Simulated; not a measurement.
# V2Cl2O2, a composed functional: a self-consistent calculation at fixed positions

Program: an electronic-structure code (development build), plane waves with its own PAW datasets. The cell is a known structure type with other elements put in, at an estimated volume. It was generated, and needn't be a real material.

## Input

Lengths are in Å, energies in eV and positions fractional. Keys for the starting density, mixing and convergence are left out.

```yaml
crystal:
  lattice:
    - [3.78778245, 0.0, 0.0]
    - [0.0, 7.72707516, 0.0]
    - [0.0, 0.0, 3.33324868]
  atoms:
    - { symbol: V, position: [0.0, 0.097, 0.5] }
    - { symbol: V, position: [0.5, 0.903, 0.0] }
    - { symbol: Cl, position: [0.0, 0.305, 0.0] }
    - { symbol: Cl, position: [0.5, 0.695, 0.5] }
    - { symbol: O, position: [0.0, 0.917, 0.0] }
    - { symbol: O, position: [0.5, 0.083, 0.5] }
kpoints:
  mp_grid: { grid: [5, 3, 5], shift: [0.0, 0.0, 0.0] }
magnetization:
  spin_polarized: false
scf:
  occupations: { method: fermi_dirac, width: 0.0364 }
  lower_state_search: "off"
hamiltonian:
  pseudopotentials: { kind: paw }
  xc: { exchange: { rpbe: 0.79, rpw86: 0.21 }, correlation: lyp }
basis:
  ecutwfc: 420
```

## Result

- Free energy: -9163.2476 eV per cell, -1527.2079 eV per atom (its zero depends on the PAW datasets)
- Energy extrapolated to zero smearing: -9163.2337 eV per cell
- Valence electrons: 52
- k-points at the start of the run: 18
- Spin: not polarised

Electrons near each atom are the smooth valence density's integral over a sphere (radii in Å: V 1.40, Cl 1.28, O 0.95). The spheres may overlap, only waves up to 11 Å⁻¹ are summed, and the values aren't ionic charges.

| Atom | Electrons |
|---|---|
| V 1 | 12.84 |
| V 2 | 12.84 |
| Cl 3 | 6.31 |
| Cl 4 | 6.31 |
| O 5 | 5.78 |
| O 6 | 5.78 |

Long-wave Fourier components of the smooth valence density, as its integral over the cell times exp(-iG·r), in electrons:

| h k l | d, Å | Re | Im |
|---|---|---|---|
| 0 1 0 | 7.727 | 25.1 | 0.00 |
| 0 2 0 | 3.864 | 4.47 | 0.00 |
| 1 1 0 | 3.401 | 0.00 | -13.1 |
| 1 -1 0 | 3.401 | 0.00 | 13.1 |
| 0 1 1 | 3.061 | 0.00 | 7.28 |
| 0 1 -1 | 3.061 | 0.00 | 7.28 |
| 1 2 0 | 2.705 | 0.00 | -3.54 |
| 1 -2 0 | 2.705 | 0.00 | 3.54 |
| 0 3 0 | 2.576 | 0.93 | 0.00 |
| 0 2 1 | 2.524 | 0.00 | 23.7 |
| 0 2 -1 | 2.524 | 0.00 | 23.7 |
| 1 0 1 | 2.502 | -1.42 | 0.00 |
| 1 0 -1 | 2.502 | -1.42 | 0.00 |
| 1 1 1 | 2.381 | -6.34 | 0.00 |

This state isn't known to be the ground state.
